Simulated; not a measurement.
# Sb4Se4I4, PBE: a self-consistent calculation at fixed positions

Program: an electronic-structure code (development build), plane waves with its own PAW datasets. The cell is strained, with displaced atoms. It was generated, and needn't be a real material.

## Input

Lengths are in Å, energies in eV and positions fractional. Keys for the starting density, mixing and convergence are left out.

```yaml
crystal:
  lattice:
    - [8.538619, 0.125384, 0.099089]
    - [0.059492, 4.116612, 0.021768]
    - [0.118615, 0.054918, 10.8005]
  atoms:
    - { symbol: Sb, position: [0.110526, 0.247219, 0.113946] }
    - { symbol: Sb, position: [0.385159, 0.812446, 0.644723] }
    - { symbol: Sb, position: [0.610562, 0.275448, 0.345067] }
    - { symbol: Sb, position: [0.884643, 0.786016, 0.857163] }
    - { symbol: Se, position: [0.837279, 0.29133, 0.048083] }
    - { symbol: Se, position: [0.667535, 0.753571, 0.551533] }
    - { symbol: Se, position: [0.307687, 0.289373, 0.463448] }
    - { symbol: Se, position: [0.167296, 0.761951, 0.947123] }
    - { symbol: I, position: [0.547592, 0.229157, 0.814929] }
    - { symbol: I, position: [0.972749, 0.777781, 0.331963] }
    - { symbol: I, position: [0.021444, 0.240914, 0.652306] }
    - { symbol: I, position: [0.458576, 0.748349, 0.179082] }
kpoints:
  mp_grid: { grid: [2, 5, 2], shift: [0.0, 0.5, 0.0] }
magnetization:
  spin_polarized: false
scf:
  occupations: { method: fermi_dirac }
  lower_state_search: "off"
hamiltonian:
  pseudopotentials: { kind: paw }
  xc: pbe
basis:
  ecutwfc: 420
```

## Result

- Free energy: -77868.4899 eV per cell, -6489.0408 eV per atom (its zero depends on the PAW datasets)
- Energy extrapolated to zero smearing: -77868.4890 eV per cell
- Valence electrons: 192
- k-points at the start of the run: 12
- Spin: not polarised

Electrons near each atom are the smooth valence density's integral over a sphere (radii in Å: Sb 1.40, Se 1.40, I 1.40). The spheres may overlap, only waves up to 11 Å⁻¹ are summed, and the values aren't ionic charges.

| Atom | Electrons |
|---|---|
| Sb 1 | 12.97 |
| Sb 2 | 12.90 |
| Sb 3 | 12.78 |
| Sb 4 | 12.84 |
| Se 5 | 15.01 |
| Se 6 | 14.89 |
| Se 7 | 14.83 |
| Se 8 | 14.99 |
| I 9 | 15.08 |
| I 10 | 15.03 |
| I 11 | 15.04 |
| I 12 | 15.08 |

Long-wave Fourier components of the smooth valence density, as its integral over the cell times exp(-iG·r), in electrons:

| h k l | d, Å | Re | Im |
|---|---|---|---|
| 0 0 1 | 10.798 | -1.46 | 2.47 |
| 1 0 0 | 8.534 | 3.36 | -0.02 |
| 1 0 1 | 6.770 | 22.0 | 0.60 |
| 1 0 -1 | 6.624 | 25.0 | 1.14 |
| 0 0 2 | 5.399 | 6.96 | -4.12 |
| 1 0 2 | 4.609 | -0.17 | -4.87 |
| 1 0 -2 | 4.517 | 23.1 | -7.60 |
| 2 0 0 | 4.267 | 24.1 | -1.95 |
| 0 1 0 | 4.115 | 4.32 | -0.21 |
| 2 0 1 | 3.999 | -1.41 | -1.33 |
| 2 0 -1 | 3.938 | 1.82 | 2.15 |
| 0 1 1 | 3.858 | -3.22 | 8.64 |
| 0 1 -1 | 3.833 | 2.71 | -8.44 |
| 1 1 0 | 3.749 | 2.75 | -4.07 |

This state isn't known to be the ground state.
